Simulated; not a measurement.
# Er4Au3O8, r2SCAN: a self-consistent calculation at fixed positions

Program: an electronic-structure code (development build), plane waves with its own PAW datasets. The cell is a known structure type with other elements put in, at an estimated volume. It was generated, and needn't be a real material.

## Input

Lengths are in Å, energies in eV and positions fractional. Keys for the starting density, mixing and convergence are left out.

```yaml
crystal:
  lattice:
    - [0.0, 3.979126, 0.0]
    - [3.979126, 0.0, 0.0]
    - [1.989563, 1.989563, -12.853863]
  atoms:
    - { symbol: Er, position: [0.4339, 0.4339, 0.1322] }
    - { symbol: Er, position: [0.5661, 0.5661, 0.8678] }
    - { symbol: Er, position: [0.2984, 0.2984, 0.4032] }
    - { symbol: Er, position: [0.7016, 0.7016, 0.5968] }
    - { symbol: Au, position: [0.0, 0.0, 0.0] }
    - { symbol: Au, position: [0.1248, 0.1248, 0.7504] }
    - { symbol: Au, position: [0.8752, 0.8752, 0.2496] }
    - { symbol: O, position: [0.5, 0.0, 0.0] }
    - { symbol: O, position: [0.0, 0.5, 0.0] }
    - { symbol: O, position: [0.625, 0.125, 0.75] }
    - { symbol: O, position: [0.125, 0.625, 0.75] }
    - { symbol: O, position: [0.375, 0.875, 0.25] }
    - { symbol: O, position: [0.875, 0.375, 0.25] }
    - { symbol: O, position: [0.75, 0.25, 0.5] }
    - { symbol: O, position: [0.25, 0.75, 0.5] }
kpoints:
  mp_grid: { grid: [5, 5, 2], shift: [0.0, 0.0, 0.5] }
magnetization:
  spin_polarized: false
scf:
  occupations: { method: fermi_dirac }
hamiltonian:
  pseudopotentials: { kind: paw }
  xc: r2scan
basis:
  ecutwfc: 500
```

## Result

- Free energy: -92432.8520 eV per cell, -6162.1901 eV per atom (its zero depends on the PAW datasets)
- Energy extrapolated to zero smearing: -92432.0812 eV per cell
- Valence electrons: 193
- k-points at the start of the run: 25 (the crystal's symmetry wasn't imposed)
- Spin: not polarised

Electrons near each atom are the smooth valence density's integral over a sphere (radii in Å: Er 1.40, Au 1.40, O 0.95). The spheres may overlap, only waves up to 11 Å⁻¹ are summed, and the values aren't ionic charges.

| Atom | Electrons |
|---|---|
| Er 1 | 19.96 |
| Er 2 | 19.96 |
| Er 3 | 19.90 |
| Er 4 | 19.90 |
| Au 5 | 18.49 |
| Au 6 | 18.46 |
| Au 7 | 18.46 |
| O 8 | 5.79 |
| O 9 | 5.79 |
| O 10 | 5.78 |
| O 11 | 5.78 |
| O 12 | 5.78 |
| O 13 | 5.78 |
| O 14 | 5.68 |
| O 15 | 5.68 |

Long-wave Fourier components of the smooth valence density, as its integral over the cell times exp(-iG·r), in electrons:

| h k l | d, Å | Re | Im |
|---|---|---|---|
| 0 0 1 | 12.854 | 12.2 | 0.00 |
| 0 0 2 | 6.427 | -6.52 | 0.00 |
| 0 0 3 | 4.285 | -4.98 | 0.00 |
| 0 1 0 | 3.932 | -6.77 | 0.00 |
| 0 1 1 | 3.932 | -6.77 | 0.00 |
| 1 0 0 | 3.932 | -6.78 | 0.00 |
| 1 0 1 | 3.932 | -6.78 | 0.00 |
| 0 1 2 | 3.609 | 9.71 | 0.00 |
| 0 1 -1 | 3.609 | 9.71 | 0.00 |
| 1 0 2 | 3.609 | 9.72 | 0.00 |
| 1 0 -1 | 3.609 | 9.72 | 0.00 |
| 0 0 4 | 3.213 | 21.5 | 0.00 |
| 0 1 3 | 3.147 | -20.5 | 0.00 |
| 0 1 -2 | 3.147 | -20.5 | 0.00 |

This state isn't known to be the ground state.
